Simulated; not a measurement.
# Sr2F2Zn2P2, PBE: a self-consistent calculation at fixed positions

Program: an electronic-structure code (development build), plane waves with its own PAW datasets. The cell is strained, with displaced atoms. It was generated, and needn't be a real material.

## Input

Lengths are in Å, energies in eV and positions fractional. Keys for the starting density, mixing and convergence are left out.

```yaml
crystal:
  lattice:
    - [4.193311, 0.010611, 0.09579]
    - [0.010611, 4.113657, 0.026739]
    - [0.214112, 0.059768, 9.065607]
  atoms:
    - { symbol: Sr, position: [0.140771, 0.263159, 0.341783] }
    - { symbol: Sr, position: [0.709057, 0.736222, 0.647791] }
    - { symbol: F, position: [0.300826, 0.780086, 0.486762] }
    - { symbol: F, position: [0.737505, 0.253703, 0.498659] }
    - { symbol: Zn, position: [0.203431, 0.675257, 0.985495] }
    - { symbol: Zn, position: [0.825278, 0.241176, 0.991024] }
    - { symbol: P, position: [0.729202, 0.713557, 0.158784] }
    - { symbol: P, position: [0.264941, 0.24873, 0.832356] }
kpoints:
  mp_grid: { grid: [4, 5, 2], shift: [0.0, 0.5, 0.5] }
magnetization:
  spin_polarized: false
scf:
  occupations: { method: fermi_dirac, width: 0.0825 }
  lower_state_search: "off"
hamiltonian:
  pseudopotentials: { kind: paw }
  xc: pbe
basis:
  ecutwfc: 420
```

## Result

- Free energy: -16862.9787 eV per cell, -2107.8723 eV per atom (its zero depends on the PAW datasets)
- Energy extrapolated to zero smearing: -16862.9786 eV per cell
- Valence electrons: 68
- k-points at the start of the run: 20
- Spin: not polarised

Electrons near each atom are the smooth valence density's integral over a sphere (radii in Å: Sr 1.40, F 0.96, Zn 1.40, P 1.39). The spheres may overlap, only waves up to 11 Å⁻¹ are summed, and the values aren't ionic charges.

| Atom | Electrons |
|---|---|
| Sr 1 | 8.11 |
| Sr 2 | 8.05 |
| F 3 | 6.71 |
| F 4 | 6.75 |
| Zn 5 | 11.42 |
| Zn 6 | 11.40 |
| P 7 | 4.45 |
| P 8 | 4.60 |

Long-wave Fourier components of the smooth valence density, as its integral over the cell times exp(-iG·r), in electrons:

| h k l | d, Å | Re | Im |
|---|---|---|---|
| 0 0 1 | 9.058 | 3.62 | 0.83 |
| 0 0 2 | 4.529 | 24.7 | 3.61 |
| 1 0 0 | 4.190 | 6.52 | 0.83 |
| 0 1 0 | 4.113 | -4.58 | -1.24 |
| 1 0 1 | 3.872 | 4.27 | -5.40 |
| 0 1 1 | 3.764 | -9.14 | -1.01 |
| 1 0 -1 | 3.737 | 11.6 | 1.89 |
| 0 1 -1 | 3.727 | 0.18 | -1.20 |
| 1 0 2 | 3.149 | 16.4 | 4.95 |
| 0 1 2 | 3.065 | 9.04 | -0.40 |
| 0 1 -2 | 3.026 | -12.7 | -0.31 |
| 0 0 3 | 3.019 | 10.9 | 2.78 |
| 1 0 -2 | 3.007 | -8.90 | -4.26 |
| 1 1 0 | 2.942 | 12.5 | -4.58 |

This state isn't known to be the ground state.
